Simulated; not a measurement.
# RhGa2Ca, PBE: a self-consistent calculation at fixed positions

Program: an electronic-structure code (development build), plane waves with its own PAW datasets. The cell is a known structure type with other elements put in, then strained and with its atoms displaced. It was generated, and needn't be a real material.

## Input

Lengths are in Å, energies in eV and positions fractional. Keys for the starting density, mixing and convergence are left out.

```yaml
crystal:
  lattice:
    - [-0.05154, 3.118681, 3.411662]
    - [3.215487, -0.021997, 3.382119]
    - [3.236196, 3.109847, -0.042707]
  atoms:
    - { symbol: Rh, position: [0.002895, 0.009999, 0.976798] }
    - { symbol: Ga, position: [0.269696, 0.28224, 0.212186] }
    - { symbol: Ga, position: [0.710011, 0.780445, 0.760278] }
    - { symbol: Ca, position: [0.479983, 0.497163, 0.501959] }
kpoints:
  mp_grid: { grid: [5, 5, 5], shift: [0.0, 0.0, 0.5] }
magnetization:
  spin_polarized: false
scf:
  occupations: { method: fermi_dirac }
  lower_state_search: "off"
hamiltonian:
  pseudopotentials: { kind: paw }
  xc: pbe
basis:
  ecutwfc: 420
```

## Result

- Free energy: -15787.3765 eV per cell, -3946.8441 eV per atom (its zero depends on the PAW datasets)
- Energy extrapolated to zero smearing: -15787.3560 eV per cell
- Valence electrons: 53
- k-points at the start of the run: 63
- Spin: not polarised

Electrons near each atom are the smooth valence density's integral over a sphere (radii in Å: Rh 1.40, Ga 1.40, Ca 1.40). The spheres may overlap, only waves up to 11 Å⁻¹ are summed, and the values aren't ionic charges.

| Atom | Electrons |
|---|---|
| Rh 1 | 16.14 |
| Ga 2 | 12.06 |
| Ga 3 | 12.06 |
| Ca 4 | 8.77 |

Long-wave Fourier components of the smooth valence density, as its integral over the cell times exp(-iG·r), in electrons:

| h k l | d, Å | Re | Im |
|---|---|---|---|
| 1 0 0 | 3.796 | 2.21 | -1.33 |
| 0 0 1 | 3.781 | 8.83 | 2.20 |
| 0 1 0 | 3.754 | 5.78 | -0.90 |
| 1 1 1 | 3.719 | 6.77 | -0.10 |
| 1 1 0 | 3.418 | -0.85 | 2.49 |
| 0 1 1 | 3.251 | -1.21 | 3.06 |
| 1 0 1 | 3.125 | -1.57 | -0.71 |
| 1 0 -1 | 2.381 | 27.5 | -1.11 |
| 1 2 1 | 2.330 | 27.5 | -3.07 |
| 0 1 -1 | 2.311 | 26.8 | -5.81 |
| 2 1 1 | 2.301 | 27.1 | 1.71 |
| 1 -1 0 | 2.264 | 26.5 | 4.65 |
| 1 1 2 | 2.242 | 26.7 | 2.71 |
| 1 1 -1 | 2.046 | -1.66 | -1.06 |

This state isn't known to be the ground state.
